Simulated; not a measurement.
# Se2CeRb, PBE: a self-consistent calculation at fixed positions

Program: an electronic-structure code (development build), plane waves with its own PAW datasets. The cell is a known structure type with other elements put in, then strained and with its atoms displaced. It was generated, and needn't be a real material.

## Input

Lengths are in Å, energies in eV and positions fractional. Keys for the starting density, mixing and convergence are left out.

```yaml
crystal:
  lattice:
    - [4.513119, 0.01945, 0.003127]
    - [-2.239715, 4.028991, 0.027205]
    - [-0.005653, -2.633226, 7.951531]
  atoms:
    - { symbol: Se, position: [0.19312, 0.465848, 0.709181] }
    - { symbol: Se, position: [0.789458, 0.49191, 0.312769] }
    - { symbol: Ce, position: [0.470051, 0.981233, 0.469745] }
    - { symbol: Rb, position: [0.003455, 0.013005, 0.005451] }
kpoints:
  mp_grid: { grid: [5, 5, 3], shift: [0.5, 0.0, 0.0] }
magnetization:
  spin_polarized: false
scf:
  occupations: { method: fermi_dirac }
  lower_state_search: "off"
hamiltonian:
  pseudopotentials: { kind: paw }
  xc: pbe
basis:
  ecutwfc: 420
```

## Result

- Free energy: -20787.1881 eV per cell, -5196.7970 eV per atom (its zero depends on the PAW datasets)
- Energy extrapolated to zero smearing: -20787.0217 eV per cell
- Valence electrons: 53
- k-points at the start of the run: 38
- Spin: not polarised

Electrons near each atom are the smooth valence density's integral over a sphere (radii in Å: Se 1.40, Ce 1.40, Rb 1.40). The spheres may overlap, only waves up to 11 Å⁻¹ are summed, and the values aren't ionic charges.

| Atom | Electrons |
|---|---|
| Se 1 | 14.94 |
| Se 2 | 15.13 |
| Ce 3 | 9.25 |
| Rb 4 | 7.45 |

Long-wave Fourier components of the smooth valence density, as its integral over the cell times exp(-iG·r), in electrons:

| h k l | d, Å | Re | Im |
|---|---|---|---|
| 0 0 1 | 7.970 | -11.9 | -1.41 |
| 0 0 2 | 3.985 | -8.48 | 4.90 |
| 0 1 -1 | 3.972 | 5.06 | 1.45 |
| 1 0 0 | 3.906 | 6.71 | -0.90 |
| 1 -1 0 | 3.877 | -6.50 | 0.28 |
| 0 1 0 | 3.843 | -13.2 | -3.05 |
| 1 0 -1 | 3.745 | -13.2 | -3.00 |
| 1 -1 1 | 3.723 | -9.73 | 4.85 |
| 0 1 -2 | 3.324 | 28.8 | 3.82 |
| 1 0 1 | 3.310 | 28.4 | 1.42 |
| 1 -1 -1 | 3.290 | 33.0 | -0.43 |
| 0 1 1 | 3.108 | 8.52 | -1.40 |
| 1 0 -2 | 3.035 | 6.99 | 2.53 |
| 1 -1 2 | 3.025 | 16.4 | -5.70 |

This state isn't known to be the ground state.
